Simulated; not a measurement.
# Co5Mn, r2SCAN with spin-orbit coupling: a self-consistent calculation at fixed positions

Program: an electronic-structure code (development build), plane waves with its own PAW datasets. The cell is a known structure type with other elements put in, then strained and with its atoms displaced. It was generated, and needn't be a real material.

## Input

Lengths are in Å, energies in eV and positions fractional. Keys for the starting density, mixing and convergence are left out.

```yaml
crystal:
  lattice:
    - [2.349048, 4.060079, -0.0097]
    - [-2.35095, 4.061177, -0.005865]
    - [-0.00298, -0.006983, 3.641604]
  atoms:
    - { symbol: Co, position: [0.271166, 0.396435, 0.056137], spin: 3, spin_axis: [-0.00082, -0.00192, 1.0] }
    - { symbol: Co, position: [0.662858, 0.709906, 0.936489], spin: 3, spin_axis: [-0.00082, -0.00192, 1.0] }
    - { symbol: Mn, position: [0.019599, 0.0054, 0.060685], spin: 4.5, spin_axis: [-0.00082, -0.00192, 1.0] }
    - { symbol: Co, position: [0.47347, 0.498781, 0.508567], spin: 3, spin_axis: [-0.00082, -0.00192, 1.0] }
    - { symbol: Co, position: [0.525984, 0.951341, 0.454635], spin: 3, spin_axis: [-0.00082, -0.00192, 1.0] }
    - { symbol: Co, position: [0.981542, 0.530177, 0.479529], spin: 3, spin_axis: [-0.00082, -0.00192, 1.0] }
kpoints:
  mp_grid: { grid: [5, 5, 5], shift: [0.5, 0.5, 0.0] }
magnetization:
  noncollinear: true
  spin_orbit: true
scf:
  occupations: { method: cold, width: 0.1045 }
hamiltonian:
  pseudopotentials: { kind: paw_fr }
  xc: r2scan
basis:
  ecutwfc: 500
```

## Result

- Free energy: -29549.8516 eV per cell, -4924.9753 eV per atom (its zero depends on the PAW datasets)
- Energy extrapolated to zero smearing: -29549.8518 eV per cell
- Valence electrons: 100
- k-points at the start of the run: 125
- Spin: spinor wavefunctions
- Total spin moment of the cell: about (0.0, 0.0, 12.7) μB

Electrons near each atom are the smooth valence density's integral over a sphere (radii in Å: Co 1.39, Mn 1.40). The spheres may overlap, only waves up to 11 Å⁻¹ are summed, and the values aren't ionic charges. The spin moments are the program's own, under a smooth weight round each atom that overlaps its neighbours', so an atom can show some of a neighbour's spin and they needn't add up to the total.

| Atom | Electrons | Spin moment (x, y, z), μB |
|---|---|---|
| Co 1 | 17.74 | 0.00, 0.00, 1.91 |
| Co 2 | 17.78 | 0.00, 0.00, 1.85 |
| Mn 3 | 14.17 | 0.00, -0.01, 3.68 |
| Co 4 | 17.43 | 0.00, 0.00, 1.84 |
| Co 5 | 17.83 | 0.00, 0.00, 1.86 |
| Co 6 | 18.06 | 0.00, 0.00, 1.87 |

Long-wave Fourier components of the smooth valence density, as its integral over the cell times exp(-iG·r), in electrons:

| h k l | d, Å | Re | Im |
|---|---|---|---|
| 0 1 0 | 4.069 | -17.6 | 11.7 |
| 1 0 0 | 4.067 | -11.3 | -1.84 |
| 1 1 0 | 4.061 | -19.4 | 1.78 |
| 0 0 1 | 3.642 | -4.32 | -8.61 |
| 1 0 -1 | 2.717 | 20.7 | 0.22 |
| 1 1 -1 | 2.716 | 1.23 | -1.59 |
| 0 1 -1 | 2.714 | 15.8 | 1.77 |
| 0 1 1 | 2.713 | 4.17 | -5.85 |
| 1 0 1 | 2.708 | 5.34 | -8.38 |
| 1 1 1 | 2.706 | 13.0 | -0.16 |
| 1 -1 0 | 2.350 | 17.4 | 13.5 |
| 1 2 0 | 2.346 | 17.9 | -20.8 |
| 2 1 0 | 2.345 | 18.8 | -5.08 |
| 0 2 0 | 2.034 | 28.3 | 6.28 |

This state isn't known to be the ground state.
